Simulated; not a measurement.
# Hg4N2Cl2Tl, PBE: a self-consistent calculation at fixed positions

Program: an electronic-structure code (development build), plane waves with its own PAW datasets. The cell is a stack of two films. It was generated, and needn't be a real material.

## Input

Lengths are in Å, energies in eV and positions fractional. Keys for the starting density, mixing and convergence are left out.

```yaml
crystal:
  lattice:
    - [4.418902, 0.002613, -0.019897]
    - [0.003119, 5.274027, -0.005781]
    - [-0.051419, -0.012515, 11.410306]
  atoms:
    - { symbol: Hg, position: [0.98331, 0.862668, 0.464288] }
    - { symbol: "N", position: [0.998949, 0.108707, 0.330175] }
    - { symbol: "N", position: [0.987453, 0.59567, 0.06291] }
    - { symbol: Cl, position: [0.483168, 0.10091, 0.056229] }
    - { symbol: Cl, position: [0.478947, 0.61167, 0.329046] }
    - { symbol: Hg, position: [0.394589, 0.367332, 0.85524] }
    - { symbol: Hg, position: [0.889082, 0.359614, 0.657183] }
    - { symbol: Hg, position: [0.395175, 0.84932, 0.652058] }
    - { symbol: Tl, position: [0.901846, 0.872767, 0.845767] }
kpoints:
  mp_grid: { grid: [4, 4, 2], shift: [0.0, 0.0, 0.5] }
magnetization:
  spin_polarized: true
scf:
  occupations: { method: fermi_dirac }
hamiltonian:
  pseudopotentials: { kind: paw }
  xc: pbe
total_charge: -1
basis:
  ecutwfc: 420
```

## Result

- Free energy: -69610.3789 eV per cell, -7734.4865 eV per atom (its zero depends on the PAW datasets)
- Energy extrapolated to zero smearing: -69610.3407 eV per cell
- Valence electrons: 118
- k-points at the start of the run: 16
- Spin: collinear
- Total spin moment of the cell: about 4.8 μB

Electrons near each atom are the smooth valence density's integral over a sphere (radii in Å: Hg 1.40, N 1.02, Cl 1.28, Tl 1.40). The spheres may overlap, only waves up to 11 Å⁻¹ are summed, and the values aren't ionic charges. The spin moments are the program's own, from other spheres that don't overlap.

| Atom | Electrons | Spin moment, μB |
|---|---|---|
| Hg 1 | 18.65 | 0.06 |
| N 2 | 4.31 | 1.50 |
| N 3 | 4.10 | 2.44 |
| Cl 4 | 6.12 | 0.07 |
| Cl 5 | 6.10 | 0.12 |
| Hg 6 | 18.53 | 0.00 |
| Hg 7 | 18.53 | 0.00 |
| Hg 8 | 18.57 | 0.00 |
| Tl 9 | 11.20 | 0.00 |

Long-wave Fourier components of the smooth valence density, as its integral over the cell times exp(-iG·r), in electrons:

| h k l | d, Å | Re | Im |
|---|---|---|---|
| 0 0 1 | 11.410 | -16.4 | 38.4 |
| 0 0 2 | 5.705 | -3.27 | 3.51 |
| 0 1 0 | 5.274 | 5.87 | 8.27 |
| 0 1 -1 | 4.791 | -18.4 | -11.8 |
| 0 1 1 | 4.783 | -4.95 | -23.1 |
| 1 0 0 | 4.419 | 8.32 | -3.09 |
| 1 0 -1 | 4.133 | -20.5 | 1.60 |
| 1 0 1 | 4.108 | -15.7 | -10.2 |
| 0 1 -2 | 3.877 | 10.8 | 10.4 |
| 0 1 2 | 3.869 | 11.0 | 10.0 |
| 0 0 3 | 3.803 | 7.51 | -1.68 |
| 1 0 -2 | 3.509 | 8.02 | -0.28 |
| 1 0 2 | 3.478 | 16.0 | 2.78 |
| 1 1 0 | 3.389 | 10.3 | 4.51 |

This state isn't known to be the ground state.
